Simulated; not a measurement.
# O3SrMn, PBE +U: a self-consistent calculation at fixed positions

Program: an electronic-structure code (development build), plane waves with its own PAW datasets. The cell is a known structure type with other elements put in, then strained and with its atoms displaced. It was generated, and needn't be a real material.

## Input

Lengths are in Å, energies in eV and positions fractional. Keys for the starting density, mixing and convergence are left out.

```yaml
crystal:
  lattice:
    - [4.012521, -0.013892, -0.169181]
    - [-0.013892, 4.05049, 0.084788]
    - [-0.169181, 0.084788, 3.880316]
  atoms:
    - { symbol: O, position: [0.507167, 0.006198, 0.005786], spin: 0.0 }
    - { symbol: O, position: [0.007721, 0.50597, 0.999716], spin: 0.0 }
    - { symbol: O, position: [0.007513, 0.999084, 0.507991], spin: 0.0 }
    - { symbol: Sr, position: [0.494338, 0.498468, 0.488557], spin: 0.0 }
    - { symbol: Mn, position: [0.99629, 0.9846, 0.001741], spin: 4.5 }
kpoints:
  mp_grid: { grid: [5, 5, 5], shift: [0.5, 0.0, 0.5] }
magnetization:
  spin_polarized: true
scf:
  occupations: { method: methfessel_paxton, width: 0.025 }
hamiltonian:
  pseudopotentials: { kind: paw }
  xc: pbe
  hubbard:
    projectors: all-electron-ortho-atomic
    sites: [{ species: Mn, l: d, u_eff: 3.7 }]
basis:
  ecutwfc: 420
```

## Result

- Free energy: -9146.2979 eV per cell, -1829.2596 eV per atom (its zero depends on the PAW datasets)
- Energy extrapolated to zero smearing: -9146.2979 eV per cell
- Valence electrons: 43
- k-points at the start of the run: 63
- Spin: collinear
- Total spin moment of the cell: about 3.1 μB

Electrons near each atom are the smooth valence density's integral over a sphere (radii in Å: O 0.95, Sr 1.40, Mn 1.40). The spheres may overlap, only waves up to 11 Å⁻¹ are summed, and the values aren't ionic charges. The spin moments are the program's own, from other spheres that don't overlap.

| Atom | Electrons | Spin moment, μB |
|---|---|---|
| O 1 | 5.62 | -0.15 |
| O 2 | 5.62 | -0.18 |
| O 3 | 5.65 | -0.15 |
| Sr 4 | 8.02 | 0.01 |
| Mn 5 | 15.00 | 3.08 |

Eigenvalues of the Hubbard occupation matrices (spin up; spin down):

- Mn 5 3d: 0.59 0.70 0.99 0.99 0.99; 0.10 0.11 0.11 0.21 0.24

Long-wave Fourier components of the smooth valence density, as the integral over the cell of the density times exp(-iG·r), in electrons:

| h k l | d, Å | Re | Im |
|---|---|---|---|
| 0 1 0 | 4.048 | 10.6 | 1.10 |
| 1 0 0 | 4.001 | 10.7 | -0.21 |
| 0 0 1 | 3.867 | 10.7 | -0.48 |
| 1 0 -1 | 2.908 | 10.0 | -0.01 |
| 0 1 1 | 2.857 | 9.80 | 1.24 |
| 1 -1 0 | 2.852 | 9.79 | -0.77 |
| 1 1 0 | 2.840 | 9.75 | 1.95 |
| 0 1 -1 | 2.739 | 9.43 | 0.70 |
| 1 0 1 | 2.669 | 9.27 | 1.10 |
| 1 -1 -1 | 2.401 | -5.90 | -0.46 |
| 1 1 -1 | 2.323 | -5.57 | 1.68 |
| 1 1 1 | 2.256 | -5.15 | 1.62 |
| 1 -1 1 | 2.202 | -4.89 | -0.44 |
| 0 2 0 | 2.024 | 18.9 | 1.06 |

This state isn't known to be the ground state.
